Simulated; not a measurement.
# Tb2Se2Ge2, r2SCANh: a self-consistent calculation at fixed positions

Program: an electronic-structure code (development build), plane waves with its own PAW datasets. The cell is a known structure type with other elements put in, at an estimated volume. It was generated, and needn't be a real material.

## Input

Lengths are in Å, energies in eV and positions fractional. Keys for the starting density, mixing and convergence are left out.

```yaml
crystal:
  lattice:
    - [0.0, 4.035402, 0.0]
    - [4.035402, 0.0, 0.0]
    - [2.017701, 2.017701, -8.706957]
  atoms:
    - { symbol: Tb, position: [0.1344, 0.1344, 0.7312], spin: 6.0 }
    - { symbol: Tb, position: [0.8656, 0.8656, 0.2688], spin: 6.0 }
    - { symbol: Se, position: [0.3135, 0.3135, 0.373] }
    - { symbol: Se, position: [0.6865, 0.6865, 0.627] }
    - { symbol: Ge, position: [0.5, 0.0, 0.0] }
    - { symbol: Ge, position: [0.0, 0.5, 0.0] }
kpoints:
  mp_grid: { grid: [3, 3, 1], shift: [0, 0, 0] }
magnetization:
  spin_polarized: true
scf:
  occupations: { method: cold, width: 0.0374 }
hamiltonian:
  pseudopotentials: { kind: paw }
  xc: r2scanh
basis:
  ecutwfc: 500
```

## Result

The hybrid ran on the mesh above. Its free energy and density were then corrected to a 5×5×2 mesh, by adding the change that an r2SCAN run showed between the two meshes.

- Free energy: -39480.0462 eV per cell, -6580.0077 eV per atom (its zero depends on the PAW datasets)
- Valence electrons: 98
- k-points at the start of the run: 4
- Spin: collinear
- Total spin moment of the cell: about 12.1 μB

Electrons near each atom are the smooth valence density's integral over a sphere (radii in Å: Tb 1.40, Se 1.40, Ge 1.40). The spheres may overlap, only waves up to 11 Å⁻¹ are summed, and the values aren't ionic charges. The spin moments are the program's own, from other spheres that don't overlap.

| Atom | Electrons | Spin moment, μB |
|---|---|---|
| Tb 1 | 16.58 | 6.04 |
| Tb 2 | 16.58 | 6.04 |
| Se 3 | 15.09 | -0.07 |
| Se 4 | 15.09 | -0.07 |
| Ge 5 | 12.76 | -0.01 |
| Ge 6 | 12.76 | -0.01 |

Long-wave Fourier components of the smooth valence density, as its integral over the cell times exp(-iG·r), in electrons:

| h k l | d, Å | Re | Im |
|---|---|---|---|
| 0 0 1 | 8.707 | 1.13 | 0.00 |
| 0 0 2 | 4.354 | -5.70 | 0.00 |
| 0 1 0 | 3.931 | 8.27 | 0.00 |
| 0 1 1 | 3.931 | 8.27 | 0.00 |
| 1 0 0 | 3.931 | 8.27 | 0.00 |
| 1 0 1 | 3.931 | 8.27 | 0.00 |
| 0 1 2 | 3.313 | 1.56 | 0.00 |
| 0 1 -1 | 3.313 | 1.56 | 0.00 |
| 1 0 2 | 3.313 | 1.56 | 0.00 |
| 1 0 -1 | 3.313 | 1.56 | 0.00 |
| 0 0 3 | 2.902 | 42.1 | 0.00 |
| 1 1 1 | 2.853 | 24.3 | 0.00 |
| 1 -1 0 | 2.853 | 24.3 | 0.00 |
| 1 1 0 | 2.712 | -34.9 | 0.00 |

This state isn't known to be the ground state. A hybrid can settle in a wrong state on a partly filled d or f shell, so these values are doubtful.
